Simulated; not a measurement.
# FeO3La, PBE: a self-consistent calculation at fixed positions

Program: an electronic-structure code (development build), plane waves with its own PAW datasets. The cell matches entry 1542144 of the Crystallography Open Database, at 1.035 times its volume per atom.

## Input

Lengths are in Å, energies in eV and positions fractional. Keys for the starting density, mixing and convergence are left out.

```yaml
crystal:
  lattice:
    - [3.93476712, 0.0, 0.0]
    - [0.0, 3.93476712, 0.0]
    - [0.0, 0.0, 3.93476712]
  atoms:
    - { symbol: Fe, position: [0.5, 0.5, 0.5] }
    - { symbol: O, position: [0.5, 0.5, 0.0] }
    - { symbol: O, position: [0.0, 0.5, 0.5] }
    - { symbol: O, position: [0.5, 0.0, 0.5] }
    - { symbol: La, position: [0.0, 0.0, 0.0] }
kpoints:
  mp_grid: { grid: [5, 5, 5], shift: [0.0, 0.0, 0.0] }
magnetization:
  spin_polarized: false
scf:
  occupations: { method: fermi_dirac, width: 0.1069 }
  lower_state_search: "off"
hamiltonian:
  pseudopotentials: { kind: paw }
  xc: pbe
basis:
  ecutwfc: 420
```

## Result

- Free energy: -12436.5093 eV per cell, -2487.3019 eV per atom (its zero depends on the PAW datasets)
- Energy extrapolated to zero smearing: -12436.3851 eV per cell
- Valence electrons: 45
- k-points at the start of the run: 10
- Spin: not polarised

Electrons near each atom are the smooth valence density's integral over a sphere (radii in Å: Fe 1.40, O 0.95, La 1.40). The spheres may overlap, only waves up to 11 Å⁻¹ are summed, and the values aren't ionic charges.

| Atom | Electrons |
|---|---|
| Fe 1 | 16.47 |
| O 2 | 5.65 |
| O 3 | 5.65 |
| O 4 | 5.65 |
| La 5 | 8.05 |

Long-wave Fourier components of the smooth valence density, as the integral over the cell of the density times exp(-iG·r), in electrons:

| h k l | d, Å | Re | Im |
|---|---|---|---|
| 0 0 1 | 3.935 | -12.2 | 0.00 |
| 0 1 0 | 3.935 | -12.2 | 0.00 |
| 1 0 0 | 3.935 | -12.2 | 0.00 |
| 0 1 1 | 2.782 | 10.0 | 0.00 |
| 0 1 -1 | 2.782 | 10.0 | 0.00 |
| 1 0 1 | 2.782 | 10.0 | 0.00 |
| 1 0 -1 | 2.782 | 10.0 | 0.00 |
| 1 1 0 | 2.782 | 10.0 | 0.00 |
| 1 -1 0 | 2.782 | 10.0 | 0.00 |
| 1 1 1 | 2.272 | 3.40 | 0.00 |
| 1 1 -1 | 2.272 | 3.40 | 0.00 |
| 1 -1 1 | 2.272 | 3.40 | 0.00 |
| 1 -1 -1 | 2.272 | 3.40 | 0.00 |
| 0 0 2 | 1.967 | 18.3 | 0.00 |

This state isn't known to be the ground state. Spin polarisation was switched off, and a magnetic state may lie much lower.
